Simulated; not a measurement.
# TlBiS2, r2SCAN: a self-consistent calculation at fixed positions

Program: an electronic-structure code (development build), plane waves with its own PAW datasets. The cell matches entry 2209681 of the Crystallography Open Database, at 1.050 times its volume per atom.

## Input

Lengths are in Å, energies in eV and positions fractional. Keys for the starting density, mixing and convergence are left out.

```yaml
crystal:
  lattice:
    - [2.085616, 3.612388, 0.0]
    - [-2.085616, 3.612388, 0.0]
    - [0.0, -2.408259, 7.409926]
  atoms:
    - { symbol: Tl, position: [0.5, 0.5, 0.5] }
    - { symbol: Bi, position: [0.0, 0.0, 0.0] }
    - { symbol: S, position: [0.2624, 0.2624, 0.7872] }
    - { symbol: S, position: [0.7376, 0.7376, 0.2128] }
kpoints:
  mp_grid: { grid: [5, 5, 3], shift: [0.0, 0.0, 0.5] }
magnetization:
  spin_polarized: false
scf:
  occupations: { method: gaussian, width: 0.1537 }
  lower_state_search: "off"
hamiltonian:
  pseudopotentials: { kind: paw }
  xc: r2scan
basis:
  ecutwfc: 500
```

## Result

- Free energy: -25683.2340 eV per cell, -6420.8085 eV per atom (its zero depends on the PAW datasets)
- Energy extrapolated to zero smearing: -25683.2340 eV per cell
- Valence electrons: 40
- k-points at the start of the run: 24
- Spin: not polarised

Electrons near each atom are the smooth valence density's integral over a sphere (radii in Å: Tl 1.40, Bi 1.40, S 1.32). The spheres may overlap, only waves up to 11 Å⁻¹ are summed, and the values aren't ionic charges.

| Atom | Electrons |
|---|---|
| Tl 1 | 11.15 |
| Bi 2 | 12.56 |
| S 3 | 5.23 |
| S 4 | 5.23 |

Long-wave Fourier components of the smooth valence density, as its integral over the cell times exp(-iG·r), in electrons:

| h k l | d, Å | Re | Im |
|---|---|---|---|
| 0 0 1 | 7.410 | 4.12 | 0.00 |
| 0 0 2 | 3.705 | 11.4 | 0.00 |
| 0 1 0 | 3.566 | 0.50 | 0.00 |
| 1 0 0 | 3.566 | 0.50 | 0.00 |
| 1 1 -1 | 3.566 | 0.49 | 0.00 |
| 0 1 -1 | 3.436 | 10.3 | 0.00 |
| 1 1 0 | 3.436 | 10.3 | 0.00 |
| 1 0 -1 | 3.436 | 10.3 | 0.00 |
| 0 1 1 | 3.029 | 20.0 | 0.00 |
| 1 0 1 | 3.029 | 20.0 | 0.00 |
| 1 1 -2 | 3.029 | 20.0 | 0.00 |
| 0 1 -2 | 2.804 | -0.93 | 0.00 |
| 1 0 -2 | 2.804 | -0.93 | 0.00 |
| 1 1 1 | 2.804 | -0.93 | 0.00 |

This state isn't known to be the ground state.
